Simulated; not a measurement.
# HfGe6Ni5Os, r2SCAN: a self-consistent calculation at fixed positions

Program: an electronic-structure code (development build), plane waves with its own PAW datasets. The cell is a crystal's, with a point defect. It was generated, and needn't be a real material.

## Input

Lengths are in Å, energies in eV and positions fractional. Keys for the starting density, mixing and convergence are left out.

```yaml
crystal:
  lattice:
    - [2.516657, 4.361306, 0.01624]
    - [-2.477552, 4.338728, -0.008656]
    - [0.039895, 0.007017, 8.133429]
  atoms:
    - { symbol: Hf, position: [0.937722, 0.055374, 0.045798] }
    - { symbol: Ge, position: [0.374495, 0.30269, 0.53723] }
    - { symbol: Ge, position: [0.699624, 0.675862, 0.533121] }
    - { symbol: Ge, position: [0.34316, 0.317471, 0.071038] }
    - { symbol: Ge, position: [0.705557, 0.633797, 0.968276] }
    - { symbol: Ge, position: [0.978803, 0.966971, 0.345481] }
    - { symbol: Ge, position: [0.033971, 0.936851, 0.642786] }
    - { symbol: Ni, position: [0.536528, 0.45157, 0.253189] }
    - { symbol: Os, position: [0.481541, 0.001829, 0.251968] }
    - { symbol: Ni, position: [0.97924, 0.497157, 0.225517] }
    - { symbol: Ni, position: [0.014364, 0.499037, 0.769083] }
    - { symbol: Ni, position: [0.538984, 0.952968, 0.751209] }
    - { symbol: Ni, position: [0.545672, 0.483508, 0.728623] }
kpoints:
  mp_grid: { grid: [4, 4, 3], shift: [0.0, 0.5, 0.0] }
magnetization:
  spin_polarized: false
scf:
  occupations: { method: fermi_dirac }
  lower_state_search: "off"
hamiltonian:
  pseudopotentials: { kind: paw }
  xc: r2scan
basis:
  ecutwfc: 500
```

## Result

- Free energy: -82170.3103 eV per cell, -6320.7931 eV per atom (its zero depends on the PAW datasets)
- Energy extrapolated to zero smearing: -82170.1920 eV per cell
- Valence electrons: 216
- k-points at the start of the run: 24
- Spin: not polarised

Electrons near each atom are the smooth valence density's integral over a sphere (radii in Å: Hf 1.40, Ge 1.40, Ni 1.38, Os 1.40). The spheres may overlap, only waves up to 11 Å⁻¹ are summed, and the values aren't ionic charges.

| Atom | Electrons |
|---|---|
| Hf 1 | 24.17 |
| Ge 2 | 13.32 |
| Ge 3 | 13.46 |
| Ge 4 | 14.68 |
| Ge 5 | 13.64 |
| Ge 6 | 13.38 |
| Ge 7 | 13.10 |
| Ni 8 | 18.42 |
| Os 9 | 15.62 |
| Ni 10 | 18.48 |
| Ni 11 | 18.25 |
| Ni 12 | 18.38 |
| Ni 13 | 18.30 |

Long-wave Fourier components of the smooth valence density, as its integral over the cell times exp(-iG·r), in electrons:

| h k l | d, Å | Re | Im |
|---|---|---|---|
| 0 0 1 | 8.133 | 8.83 | -2.35 |
| 1 1 0 | 4.350 | -10.1 | 4.29 |
| 1 0 0 | 4.348 | -5.54 | 22.4 |
| 0 1 0 | 4.314 | -14.4 | -5.24 |
| 0 0 2 | 4.067 | -38.6 | -29.7 |
| 1 0 1 | 3.850 | 9.95 | -2.32 |
| 1 1 1 | 3.838 | 8.38 | -16.6 |
| 1 1 -1 | 3.833 | -5.37 | 6.56 |
| 0 1 -1 | 3.824 | 17.4 | -5.65 |
| 1 0 -1 | 3.820 | 17.3 | 16.3 |
| 0 1 1 | 3.799 | -15.8 | -15.7 |
| 1 0 2 | 2.984 | 8.18 | 1.90 |
| 1 1 2 | 2.973 | 21.5 | -4.17 |
| 0 1 -2 | 2.971 | 35.2 | -3.19 |

This state isn't known to be the ground state.
